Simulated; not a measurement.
# La2N2, r2SCAN: a self-consistent calculation at fixed positions

Program: an electronic-structure code (development build), plane waves with its own PAW datasets. The cell is strained, with displaced atoms. It was generated, and needn't be a real material.

## Input

Lengths are in Å, energies in eV and positions fractional. Keys for the starting density, mixing and convergence are left out.

```yaml
crystal:
  lattice:
    - [-2.701599, 4.988845, 2.617621]
    - [2.715204, -0.055112, 2.741451]
    - [2.666605, 2.480183, -0.006514]
  atoms:
    - { symbol: La, position: [0.006481, 0.999525, 0.995034] }
    - { symbol: La, position: [0.493728, 0.496606, 0.002448] }
    - { symbol: "N", position: [0.248102, 0.730202, 0.505938] }
    - { symbol: "N", position: [0.752323, 0.26, 0.513811] }
kpoints:
  mp_grid: { grid: [3, 6, 6], shift: [0.0, 0.5, 0.5] }
magnetization:
  spin_polarized: false
scf:
  occupations: { method: fermi_dirac }
  lower_state_search: "off"
hamiltonian:
  pseudopotentials: { kind: paw }
  xc: r2scan
basis:
  ecutwfc: 500
```

## Result

- Free energy: -13304.8290 eV per cell, -3326.2072 eV per atom (its zero depends on the PAW datasets)
- Energy extrapolated to zero smearing: -13304.8214 eV per cell
- Valence electrons: 32
- k-points at the start of the run: 54
- Spin: not polarised

Electrons near each atom are the smooth valence density's integral over a sphere (radii in Å: La 1.40, N 1.02). The spheres may overlap, only waves up to 11 Å⁻¹ are summed, and the values aren't ionic charges.

| Atom | Electrons |
|---|---|
| La 1 | 8.29 |
| La 2 | 8.28 |
| N 3 | 4.82 |
| N 4 | 4.77 |

Long-wave Fourier components of the smooth valence density, as its integral over the cell times exp(-iG·r), in electrons:

| h k l | d, Å | Re | Im |
|---|---|---|---|
| 1 0 0 | 6.010 | 0.13 | -0.64 |
| 0 1 0 | 3.291 | -0.73 | -0.10 |
| 0 1 1 | 3.215 | 0.92 | 0.09 |
| 1 -1 0 | 3.099 | 1.21 | 0.13 |
| 1 0 1 | 3.058 | -0.27 | -0.11 |
| 0 0 1 | 3.026 | 1.04 | 0.52 |
| 1 1 1 | 3.011 | 1.06 | 0.39 |
| 2 0 0 | 3.005 | 0.96 | 0.01 |
| 1 1 0 | 2.713 | 13.3 | 0.28 |
| 1 -1 -1 | 2.687 | 13.0 | 0.06 |
| 2 0 1 | 2.500 | 11.5 | -0.36 |
| 1 0 -1 | 2.448 | 0.07 | -0.33 |
| 2 -1 0 | 2.416 | 0.36 | -0.37 |
| 2 1 1 | 2.362 | -0.76 | -0.28 |

This state isn't known to be the ground state.
